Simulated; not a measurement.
# Ba2Mn2O8, r2SCAN: a self-consistent calculation at fixed positions

Program: an electronic-structure code (development build), plane waves with its own PAW datasets. The cell is a known structure type with other elements put in, at an estimated volume. It was generated, and needn't be a real material.

## Input

Lengths are in Å, energies in eV and positions fractional. Keys for the starting density, mixing and convergence are left out.

```yaml
crystal:
  lattice:
    - [0.0, 5.5598151, 0.0]
    - [5.5598151, 0.0, 0.0]
    - [2.77990755, 2.77990755, -6.38589034]
  atoms:
    - { symbol: Ba, position: [0.875, 0.625, 0.75] }
    - { symbol: Ba, position: [0.125, 0.375, 0.25] }
    - { symbol: Mn, position: [0.375, 0.125, 0.75] }
    - { symbol: Mn, position: [0.625, 0.875, 0.25] }
    - { symbol: O, position: [0.18532, 0.27827, 0.90008] }
    - { symbol: O, position: [0.77827, 0.9146, 0.40008] }
    - { symbol: O, position: [0.4146, 0.82165, 0.90008] }
    - { symbol: O, position: [0.32165, 0.68532, 0.40008] }
    - { symbol: O, position: [0.81468, 0.72173, 0.09992] }
    - { symbol: O, position: [0.22173, 0.0854, 0.59992] }
    - { symbol: O, position: [0.5854, 0.17835, 0.09992] }
    - { symbol: O, position: [0.67835, 0.31468, 0.59992] }
kpoints:
  mp_grid: { grid: [4, 4, 3], shift: [0.5, 0.5, 0.0] }
magnetization:
  spin_polarized: false
scf:
  occupations: { method: gaussian, width: 0.0266 }
  lower_state_search: "off"
hamiltonian:
  pseudopotentials: { kind: paw }
  xc: r2scan
basis:
  ecutwfc: 500
```

## Result

- Free energy: -24289.1070 eV per cell, -2024.0923 eV per atom (its zero depends on the PAW datasets)
- Energy extrapolated to zero smearing: -24289.1029 eV per cell
- Valence electrons: 98
- k-points at the start of the run: 24
- Spin: not polarised

Electrons near each atom are the smooth valence density's integral over a sphere (radii in Å: Ba 1.40, Mn 1.40, O 0.95). The spheres may overlap, only waves up to 11 Å⁻¹ are summed, and the values aren't ionic charges.

| Atom | Electrons |
|---|---|
| Ba 1 | 7.32 |
| Ba 2 | 7.32 |
| Mn 3 | 16.84 |
| Mn 4 | 16.84 |
| O 5 | 5.62 |
| O 6 | 5.62 |
| O 7 | 5.62 |
| O 8 | 5.62 |
| O 9 | 5.62 |
| O 10 | 5.62 |
| O 11 | 5.62 |
| O 12 | 5.62 |

Long-wave Fourier components of the smooth valence density, as the integral over the cell of the density times exp(-iG·r), in electrons:

| h k l | d, Å | Re | Im |
|---|---|---|---|
| 0 1 0 | 5.098 | 16.8 | 0.00 |
| 0 1 1 | 5.098 | 16.8 | 0.00 |
| 1 0 0 | 5.098 | -16.8 | 0.00 |
| 1 0 1 | 5.098 | 16.8 | 0.00 |
| 0 1 2 | 3.380 | -19.4 | 0.00 |
| 0 1 -1 | 3.380 | -19.4 | 0.00 |
| 1 0 2 | 3.380 | 19.4 | 0.00 |
| 1 0 -1 | 3.380 | -19.4 | 0.00 |
| 1 1 0 | 3.348 | -31.9 | 0.00 |
| 1 1 2 | 3.348 | 31.9 | 0.00 |
| 1 -1 1 | 3.348 | 31.9 | 0.00 |
| 1 -1 -1 | 3.348 | -31.9 | 0.00 |
| 0 0 2 | 3.193 | -17.1 | 0.00 |
| 0 2 1 | 2.780 | 11.1 | 0.00 |

This state isn't known to be the ground state. Spin polarisation was switched off, and a magnetic state may lie much lower.
